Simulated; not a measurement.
# H8Li2B2, r2SCAN: a self-consistent calculation at fixed positions

Program: an electronic-structure code (development build), plane waves with its own PAW datasets. The cell is disordered. It was generated, and needn't be a real material.

## Input

Lengths are in Å, energies in eV and positions fractional. Keys for the starting density, mixing and convergence are left out.

```yaml
crystal:
  lattice:
    - [5.169653, -1.074997, 0.36723]
    - [-0.661685, 4.087177, -0.430663]
    - [-0.154465, 0.248368, 4.416743]
  atoms:
    - { symbol: H, position: [0.73088, 0.289437, 0.674618] }
    - { symbol: H, position: [0.802982, 0.30892, 0.368598] }
    - { symbol: Li, position: [0.643207, 0.710967, 0.440639] }
    - { symbol: Li, position: [0.283146, 0.031992, 0.245019] }
    - { symbol: B, position: [0.005414, 0.358274, 0.029924] }
    - { symbol: B, position: [0.136511, 0.475809, 0.540149] }
    - { symbol: H, position: [0.898434, 0.721378, 0.055391] }
    - { symbol: H, position: [0.645268, 0.04788, 0.902352] }
    - { symbol: H, position: [0.938924, 0.083618, 0.703016] }
    - { symbol: H, position: [0.476474, 0.721798, 0.999571] }
    - { symbol: H, position: [0.031325, 0.821489, 0.635141] }
    - { symbol: H, position: [0.199832, 0.111778, 0.789865] }
kpoints:
  mp_grid: { grid: [4, 5, 4], shift: [0.5, 0.5, 0.5] }
magnetization:
  spin_polarized: false
scf:
  occupations: { method: fermi_dirac, width: 0.0225 }
  lower_state_search: "off"
hamiltonian:
  pseudopotentials: { kind: paw }
  xc: r2scan
basis:
  ecutwfc: 500
```

## Result

- Free energy: -839.3227 eV per cell, -69.9436 eV per atom (its zero depends on the PAW datasets)
- Energy extrapolated to zero smearing: -839.3209 eV per cell
- Valence electrons: 20
- k-points at the start of the run: 40
- Spin: not polarised

Electrons near each atom are the smooth valence density's integral over a sphere (radii in Å: H 0.66, Li 1.40, B 1.15). The spheres may overlap, only waves up to 11 Å⁻¹ are summed, and the values aren't ionic charges.

| Atom | Electrons |
|---|---|
| H 1 | 0.53 |
| H 2 | 0.58 |
| Li 3 | 2.59 |
| Li 4 | 2.64 |
| B 5 | 2.25 |
| B 6 | 2.28 |
| H 7 | 0.56 |
| H 8 | 0.53 |
| H 9 | 0.58 |
| H 10 | 0.55 |
| H 11 | 0.59 |
| H 12 | 0.53 |

Long-wave Fourier components of the smooth valence density, as its integral over the cell times exp(-iG·r), in electrons:

| h k l | d, Å | Re | Im |
|---|---|---|---|
| 1 0 0 | 4.934 | 3.01 | -0.24 |
| 0 0 1 | 4.422 | -1.11 | -0.48 |
| 0 1 0 | 3.878 | 0.15 | -0.27 |
| 1 -1 0 | 3.785 | -0.47 | 1.29 |
| 1 0 1 | 3.308 | -0.47 | 0.76 |
| 1 0 -1 | 3.279 | 1.25 | -1.92 |
| 0 1 -1 | 2.970 | 0.35 | -0.79 |
| 1 -1 1 | 2.938 | -2.58 | -0.18 |
| 0 1 1 | 2.864 | 1.98 | -1.12 |
| 1 -1 -1 | 2.817 | 0.33 | 0.02 |
| 1 1 0 | 2.623 | -1.75 | -3.17 |
| 2 -1 0 | 2.538 | -2.50 | -0.35 |
| 2 0 0 | 2.467 | -1.15 | -1.52 |
| 1 1 -1 | 2.276 | 1.97 | -1.27 |

This state isn't known to be the ground state.
